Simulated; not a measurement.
# Zr2S2Ge2, PBE: a self-consistent calculation at fixed positions

Program: an electronic-structure code (development build), plane waves with its own PAW datasets. The cell is a known structure type with other elements put in, at an estimated volume. It was generated, and needn't be a real material.

## Input

Lengths are in Å, energies in eV and positions fractional. Keys for the starting density, mixing and convergence are left out.

```yaml
crystal:
  lattice:
    - [3.627583, 0.0, 0.0]
    - [0.0, 3.627583, 0.0]
    - [0.0, 0.0, 8.095989]
  atoms:
    - { symbol: Zr, position: [0.0, 0.5, 0.263] }
    - { symbol: Zr, position: [0.5, 0.0, 0.737] }
    - { symbol: S, position: [0.0, 0.5, 0.62] }
    - { symbol: S, position: [0.5, 0.0, 0.38] }
    - { symbol: Ge, position: [0.0, 0.0, 0.0] }
    - { symbol: Ge, position: [0.5, 0.5, 0.0] }
kpoints:
  mp_grid: { grid: [5, 5, 3], shift: [0.0, 0.0, 0.5] }
magnetization:
  spin_polarized: false
scf:
  occupations: { method: fermi_dirac }
  lower_state_search: "off"
hamiltonian:
  pseudopotentials: { kind: paw }
  xc: pbe
basis:
  ecutwfc: 420
```

## Result

- Free energy: -18768.5431 eV per cell, -3128.0905 eV per atom (its zero depends on the PAW datasets)
- Energy extrapolated to zero smearing: -18768.5096 eV per cell
- Valence electrons: 64
- k-points at the start of the run: 12
- Spin: not polarised

Electrons near each atom are the smooth valence density's integral over a sphere (radii in Å: Zr 1.40, S 1.32, Ge 1.40). The spheres may overlap, only waves up to 11 Å⁻¹ are summed, and the values aren't ionic charges.

| Atom | Electrons |
|---|---|
| Zr 1 | 10.00 |
| Zr 2 | 10.00 |
| S 3 | 5.39 |
| S 4 | 5.39 |
| Ge 5 | 13.37 |
| Ge 6 | 13.37 |

Long-wave Fourier components of the smooth valence density, as its integral over the cell times exp(-iG·r), in electrons:

| h k l | d, Å | Re | Im |
|---|---|---|---|
| 0 0 1 | 8.096 | 16.8 | 0.00 |
| 0 0 2 | 4.048 | 7.39 | 0.00 |
| 0 1 1 | 3.311 | 0.00 | 8.86 |
| 0 1 -1 | 3.311 | 0.00 | -8.86 |
| 1 0 1 | 3.311 | 0.00 | -8.86 |
| 1 0 -1 | 3.311 | 0.00 | 8.86 |
| 0 1 2 | 2.701 | 0.00 | 2.73 |
| 0 1 -2 | 2.701 | 0.00 | -2.73 |
| 1 0 2 | 2.701 | 0.00 | -2.73 |
| 1 0 -2 | 2.701 | 0.00 | 2.73 |
| 0 0 3 | 2.699 | 23.1 | 0.00 |
| 1 1 0 | 2.565 | 4.18 | 0.00 |
| 1 -1 0 | 2.565 | 4.18 | 0.00 |
| 1 1 1 | 2.445 | 20.2 | 0.00 |

This state isn't known to be the ground state.
